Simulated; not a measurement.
# Al2Cl2Mg, r2SCAN: a self-consistent calculation at fixed positions

Program: an electronic-structure code (development build), plane waves with its own PAW datasets. The cell is a known structure type with other elements put in, at an estimated volume. It was generated, and needn't be a real material.

## Input

Lengths are in Å, energies in eV and positions fractional. Keys for the starting density, mixing and convergence are left out.

```yaml
crystal:
  lattice:
    - [4.024584, 0.0, 0.0]
    - [-2.012292, 3.485395, 0.0]
    - [0.0, 0.0, 6.932486]
  atoms:
    - { symbol: Al, position: [0.33333, 0.66667, 0.3773] }
    - { symbol: Al, position: [0.66667, 0.33333, 0.6227] }
    - { symbol: Cl, position: [0.33333, 0.66667, 0.7346] }
    - { symbol: Cl, position: [0.66667, 0.33333, 0.2654] }
    - { symbol: Mg, position: [0.0, 0.0, 0.0] }
kpoints:
  mp_grid: { grid: [5, 5, 3], shift: [0.0, 0.0, 0.0] }
magnetization:
  spin_polarized: false
scf:
  occupations: { method: fermi_dirac, width: 0.0182 }
  lower_state_search: "off"
hamiltonian:
  pseudopotentials: { kind: paw }
  xc: r2scan
basis:
  ecutwfc: 500
```

## Result

- Free energy: -5170.3367 eV per cell, -1034.0673 eV per atom (its zero depends on the PAW datasets)
- Energy extrapolated to zero smearing: -5170.3329 eV per cell
- Valence electrons: 30
- k-points at the start of the run: 12
- Spin: not polarised

Electrons near each atom are the smooth valence density's integral over a sphere (radii in Å: Al 1.40, Cl 1.28, Mg 1.40). The spheres may overlap, only waves up to 11 Å⁻¹ are summed, and the values aren't ionic charges.

| Atom | Electrons |
|---|---|
| Al 1 | 2.17 |
| Al 2 | 2.17 |
| Cl 3 | 6.37 |
| Cl 4 | 6.37 |
| Mg 5 | 8.70 |

Long-wave Fourier components of the smooth valence density, as its integral over the cell times exp(-iG·r), in electrons:

| h k l | d, Å | Re | Im |
|---|---|---|---|
| 0 0 1 | 6.933 | 4.70 | 0.00 |
| 0 1 0 | 3.485 | 2.53 | 0.00 |
| 1 0 0 | 3.485 | 2.53 | 0.00 |
| 1 -1 0 | 3.485 | 2.53 | 0.00 |
| 0 0 2 | 3.466 | -0.39 | 0.00 |
| 0 1 1 | 3.114 | 2.27 | 0.00 |
| 0 1 -1 | 3.114 | 13.4 | 0.00 |
| 1 0 1 | 3.114 | 13.4 | 0.00 |
| 1 0 -1 | 3.114 | 2.27 | 0.00 |
| 1 -1 1 | 3.114 | 2.27 | 0.00 |
| 1 -1 -1 | 3.114 | 13.4 | 0.00 |
| 0 1 2 | 2.458 | 9.47 | 0.00 |
| 0 1 -2 | 2.458 | 8.27 | 0.00 |
| 1 0 2 | 2.458 | 8.27 | 0.00 |

This state isn't known to be the ground state.
